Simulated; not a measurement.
# Au4Eu4In4, PBE: a self-consistent calculation at fixed positions

Program: an electronic-structure code (development build), plane waves with its own PAW datasets. The cell is strained, with displaced atoms. It was generated, and needn't be a real material.

## Input

Lengths are in Å, energies in eV and positions fractional. Keys for the starting density, mixing and convergence are left out.

```yaml
crystal:
  lattice:
    - [7.780893, 0.011521, 0.268371]
    - [0.007204, 4.501462, 0.007591]
    - [0.299323, 0.013542, 8.407501]
  atoms:
    - { symbol: Au, position: [0.282106, 0.240099, 0.3861] }
    - { symbol: Au, position: [0.222251, 0.736544, 0.883798] }
    - { symbol: Au, position: [0.780253, 0.263486, 0.112524] }
    - { symbol: Au, position: [0.720457, 0.757333, 0.617485] }
    - { symbol: Eu, position: [0.025178, 0.240006, 0.67934] }
    - { symbol: Eu, position: [0.473302, 0.754951, 0.187514] }
    - { symbol: Eu, position: [0.517433, 0.239922, 0.81588] }
    - { symbol: Eu, position: [0.97345, 0.755971, 0.313297] }
    - { symbol: In, position: [0.157385, 0.247514, 0.067629] }
    - { symbol: In, position: [0.344275, 0.749819, 0.572864] }
    - { symbol: In, position: [0.652399, 0.244258, 0.437998] }
    - { symbol: In, position: [0.852186, 0.754492, 0.937692] }
kpoints:
  mp_grid: { grid: [3, 4, 2], shift: [0.0, 0.0, 0.5] }
magnetization:
  spin_polarized: false
scf:
  occupations: { method: fermi_dirac }
  lower_state_search: "off"
hamiltonian:
  pseudopotentials: { kind: paw }
  xc: pbe
basis:
  ecutwfc: 420
```

## Result

- Free energy: -110036.0366 eV per cell, -9169.6697 eV per atom (its zero depends on the PAW datasets)
- Energy extrapolated to zero smearing: -110034.2772 eV per cell
- Valence electrons: 196
- k-points at the start of the run: 12
- Spin: not polarised

Electrons near each atom are the smooth valence density's integral over a sphere (radii in Å: Au 1.40, Eu 1.40, In 1.40). The spheres may overlap, only waves up to 11 Å⁻¹ are summed, and the values aren't ionic charges.

| Atom | Electrons |
|---|---|
| Au 1 | 17.91 |
| Au 2 | 17.94 |
| Au 3 | 17.91 |
| Au 4 | 17.91 |
| Eu 5 | 14.71 |
| Eu 6 | 14.71 |
| Eu 7 | 14.72 |
| Eu 8 | 14.71 |
| In 9 | 11.56 |
| In 10 | 11.57 |
| In 11 | 11.55 |
| In 12 | 11.57 |

Long-wave Fourier components of the smooth valence density, as its integral over the cell times exp(-iG·r), in electrons:

| h k l | d, Å | Re | Im |
|---|---|---|---|
| 0 0 1 | 8.392 | -0.12 | 0.56 |
| 1 0 0 | 7.766 | -0.31 | -1.30 |
| 1 0 1 | 5.910 | 10.6 | -0.71 |
| 1 0 -1 | 5.511 | 9.03 | 0.33 |
| 0 1 0 | 4.501 | 2.34 | 0.05 |
| 0 0 2 | 4.196 | -0.15 | -1.70 |
| 0 1 1 | 3.972 | -12.4 | 0.99 |
| 0 1 -1 | 3.962 | 6.50 | 0.27 |
| 1 1 0 | 3.900 | -1.04 | 0.81 |
| 1 -1 0 | 3.890 | -0.17 | -0.57 |
| 2 0 0 | 3.883 | -20.8 | 2.59 |
| 1 0 2 | 3.805 | 28.5 | 0.07 |
| 2 0 1 | 3.622 | 11.7 | 0.90 |
| 1 1 1 | 3.589 | 13.1 | 0.92 |

This state isn't known to be the ground state.
